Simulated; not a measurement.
# SnHf, PBE: a self-consistent calculation at fixed positions

Program: an electronic-structure code (development build), plane waves with its own PAW datasets. The system is an isolated atom, molecule or cluster in a periodic box.

## Input

Lengths are in Å, energies in eV and positions fractional. Keys for the starting density, mixing and convergence are left out.

```yaml
crystal:
  lattice:
    - [11.291526, 0.0, 0.0]
    - [0.0, 11.579534, 0.0]
    - [0.0, 0.0, 10.625382]
  atoms:
    - { symbol: Sn, position: [0.151403, 0.803123, 0.756861] }
    - { symbol: Hf, position: [0.96677, 0.59603, 0.001982] }
kpoints:
  mp_grid: { grid: [1, 1, 1], shift: [0.0, 0.0, 0.0] }
magnetization:
  spin_polarized: false
scf:
  occupations: { method: fermi_dirac }
  lower_state_search: "off"
hamiltonian:
  pseudopotentials: { kind: paw }
  xc: pbe
basis:
  ecutwfc: 420
```

## Result

- Free energy: -21736.3304 eV per cell, -10868.1652 eV per atom (its zero depends on the PAW datasets)
- Energy extrapolated to zero smearing: -21736.0519 eV per cell
- Valence electrons: 40
- k-points at the start of the run: 1
- Spin: not polarised

Electrons near each atom are the smooth valence density's integral over a sphere (radii in Å: Sn 1.40, Hf 1.40). The spheres may overlap, only waves up to 11 Å⁻¹ are summed, and the values aren't ionic charges.

| Atom | Electrons |
|---|---|
| Sn 1 | 11.95 |
| Hf 2 | 23.58 |

Long-wave Fourier components of the smooth valence density, as its integral over the cell times exp(-iG·r), in electrons:

| h k l | d, Å | Re | Im |
|---|---|---|---|
| 0 1 0 | 11.579 | -16.2 | 26.9 |
| 1 0 0 | 11.291 | 32.2 | -5.76 |
| 0 0 1 | 10.625 | 25.4 | 13.0 |
| 1 1 0 | 8.084 | -9.99 | 13.0 |
| 1 -1 0 | 8.084 | -24.0 | -27.9 |
| 0 1 1 | 7.829 | -31.4 | 18.5 |
| 0 1 -1 | 7.829 | -7.73 | 9.86 |
| 1 0 1 | 7.738 | 34.1 | 11.6 |
| 1 0 -1 | 7.738 | 13.4 | -2.64 |
| 1 1 1 | 6.434 | -24.2 | 21.0 |
| 1 1 -1 | 6.434 | -17.5 | -2.63 |
| 1 -1 1 | 6.434 | -6.57 | -24.1 |
| 1 -1 -1 | 6.434 | -26.0 | -10.4 |
| 0 2 0 | 5.790 | -1.23 | -14.0 |

This state isn't known to be the ground state.
